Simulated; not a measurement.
# La4S8Mn2, r2SCAN: a self-consistent calculation at fixed positions

Program: an electronic-structure code (development build), plane waves with its own PAW datasets. The cell is a known structure type with other elements put in, then strained and with its atoms displaced. It was generated, and needn't be a real material.

## Input

Lengths are in Å, energies in eV and positions fractional. Keys for the starting density, mixing and convergence are left out.

```yaml
crystal:
  lattice:
    - [0.016339, 5.613395, 5.641056]
    - [5.798409, -0.186113, 5.843508]
    - [5.464207, 5.481644, 0.14809]
  atoms:
    - { symbol: La, position: [0.606374, 0.627929, 0.621231] }
    - { symbol: La, position: [0.116212, 0.615932, 0.63909] }
    - { symbol: La, position: [0.609439, 0.646578, 0.118381] }
    - { symbol: La, position: [0.61001, 0.11061, 0.632205] }
    - { symbol: S, position: [0.373816, 0.398805, 0.36623] }
    - { symbol: S, position: [0.345494, 0.880204, 0.873993] }
    - { symbol: S, position: [0.370306, 0.396043, 0.852623] }
    - { symbol: S, position: [0.878858, 0.392544, 0.839793] }
    - { symbol: S, position: [0.859606, 0.356367, 0.388676] }
    - { symbol: S, position: [0.884394, 0.854114, 0.854023] }
    - { symbol: S, position: [0.378689, 0.859296, 0.389277] }
    - { symbol: S, position: [0.841982, 0.875767, 0.388938] }
    - { symbol: Mn, position: [0.002191, 0.002708, 0.992056] }
    - { symbol: Mn, position: [0.222222, 0.268791, 0.244857] }
kpoints:
  mp_grid: { grid: [3, 3, 3], shift: [0.5, 0.5, 0.0] }
magnetization:
  spin_polarized: false
scf:
  occupations: { method: gaussian, width: 0.0109 }
  lower_state_search: "off"
hamiltonian:
  pseudopotentials: { kind: paw }
  xc: r2scan
basis:
  ecutwfc: 500
```

## Result

- Free energy: -40129.6711 eV per cell, -2866.4051 eV per atom (its zero depends on the PAW datasets)
- Energy extrapolated to zero smearing: -40129.6708 eV per cell
- Valence electrons: 122
- k-points at the start of the run: 14
- Spin: not polarised

Electrons near each atom are the smooth valence density's integral over a sphere (radii in Å: La 1.40, S 1.32, Mn 1.40). The spheres may overlap, only waves up to 11 Å⁻¹ are summed, and the values aren't ionic charges.

| Atom | Electrons |
|---|---|
| La 1 | 8.36 |
| La 2 | 8.39 |
| La 3 | 8.26 |
| La 4 | 8.25 |
| S 5 | 5.43 |
| S 6 | 5.51 |
| S 7 | 5.52 |
| S 8 | 5.43 |
| S 9 | 5.42 |
| S 10 | 5.51 |
| S 11 | 5.47 |
| S 12 | 5.45 |
| Mn 13 | 14.06 |
| Mn 14 | 13.94 |

Long-wave Fourier components of the smooth valence density, as its integral over the cell times exp(-iG·r), in electrons:

| h k l | d, Å | Re | Im |
|---|---|---|---|
| 0 1 0 | 6.794 | -0.69 | 1.30 |
| 1 1 1 | 6.502 | 0.42 | 1.25 |
| 1 0 0 | 6.479 | 2.47 | -3.16 |
| 0 0 1 | 6.277 | 0.33 | 2.25 |
| 1 1 0 | 5.660 | -0.46 | -1.20 |
| 1 0 1 | 5.634 | 2.28 | -2.10 |
| 0 1 1 | 5.608 | -0.46 | 1.24 |
| 1 2 1 | 4.113 | 24.1 | -1.77 |
| 1 -1 0 | 4.091 | 23.0 | 6.43 |
| 0 1 -1 | 4.007 | 23.9 | -0.59 |
| 2 1 1 | 3.979 | 23.3 | 2.35 |
| 1 1 2 | 3.868 | 23.2 | 0.90 |
| 1 0 -1 | 3.866 | 23.3 | -2.59 |
| 0 2 1 | 3.502 | 18.7 | 19.0 |

This state isn't known to be the ground state.
